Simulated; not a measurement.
# SbMn2Na3O6, PBE: a self-consistent calculation at fixed positions

Program: an electronic-structure code (development build), plane waves with its own PAW datasets. The cell is disordered. It was generated, and needn't be a real material.

## Input

Lengths are in Å, energies in eV and positions fractional. Keys for the starting density, mixing and convergence are left out.

```yaml
crystal:
  lattice:
    - [4.33741, 0.80707, -0.378134]
    - [-0.567416, 5.409769, -0.517221]
    - [-0.168465, -0.839535, 6.231534]
  atoms:
    - { symbol: Sb, position: [0.952783, 0.80749, 0.747081] }
    - { symbol: Mn, position: [0.739894, 0.696234, 0.227173] }
    - { symbol: Mn, position: [0.515448, 0.968711, 0.961875] }
    - { symbol: Na, position: [0.084839, 0.083977, 0.231157] }
    - { symbol: Na, position: [0.649408, 0.152113, 0.53309] }
    - { symbol: Na, position: [0.292253, 0.577542, 0.425435] }
    - { symbol: O, position: [0.108901, 0.681138, 0.035569] }
    - { symbol: O, position: [0.299031, 0.96513, 0.646452] }
    - { symbol: O, position: [0.03629, 0.415887, 0.65131] }
    - { symbol: O, position: [0.616947, 0.553181, 0.736717] }
    - { symbol: O, position: [0.010433, 0.402491, 0.048917] }
    - { symbol: O, position: [0.618325, 0.320921, 0.1611] }
kpoints:
  mp_grid: { grid: [4, 4, 3], shift: [0.5, 0.5, 0.0] }
magnetization:
  spin_polarized: false
scf:
  occupations: { method: fermi_dirac }
  lower_state_search: "off"
hamiltonian:
  pseudopotentials: { kind: paw }
  xc: pbe
basis:
  ecutwfc: 420
```

## Result

- Free energy: -22130.7325 eV per cell, -1844.2277 eV per atom (its zero depends on the PAW datasets)
- Energy extrapolated to zero smearing: -22130.5204 eV per cell
- Valence electrons: 108
- k-points at the start of the run: 24
- Spin: not polarised

Electrons near each atom are the smooth valence density's integral over a sphere (radii in Å: Sb 1.40, Mn 1.40, Na 1.40, O 0.95). The spheres may overlap, only waves up to 11 Å⁻¹ are summed, and the values aren't ionic charges.

| Atom | Electrons |
|---|---|
| Sb 1 | 13.48 |
| Mn 2 | 14.35 |
| Mn 3 | 14.49 |
| Na 4 | 8.57 |
| Na 5 | 8.59 |
| Na 6 | 8.67 |
| O 7 | 5.56 |
| O 8 | 5.62 |
| O 9 | 5.48 |
| O 10 | 5.50 |
| O 11 | 5.42 |
| O 12 | 5.49 |

Long-wave Fourier components of the smooth valence density, as its integral over the cell times exp(-iG·r), in electrons:

| h k l | d, Å | Re | Im |
|---|---|---|---|
| 0 0 1 | 6.088 | 7.11 | -0.36 |
| 0 1 0 | 5.317 | 3.53 | 16.5 |
| 0 1 -1 | 4.512 | 11.1 | -1.27 |
| 1 0 0 | 4.380 | 2.59 | 9.13 |
| 1 0 -1 | 3.775 | -3.89 | 3.08 |
| 0 1 1 | 3.637 | 1.65 | 12.4 |
| 1 1 0 | 3.482 | -11.5 | 3.48 |
| 1 1 -1 | 3.385 | -7.96 | -5.02 |
| 1 0 1 | 3.370 | 3.34 | 5.42 |
| 1 -1 0 | 3.287 | -6.07 | -6.69 |
| 0 0 2 | 3.044 | -7.43 | -15.2 |
| 1 -1 1 | 2.946 | 1.10 | -15.0 |
| 0 1 -2 | 2.926 | 11.4 | -15.3 |
| 1 -1 -1 | 2.842 | -9.38 | 7.42 |

This state isn't known to be the ground state.
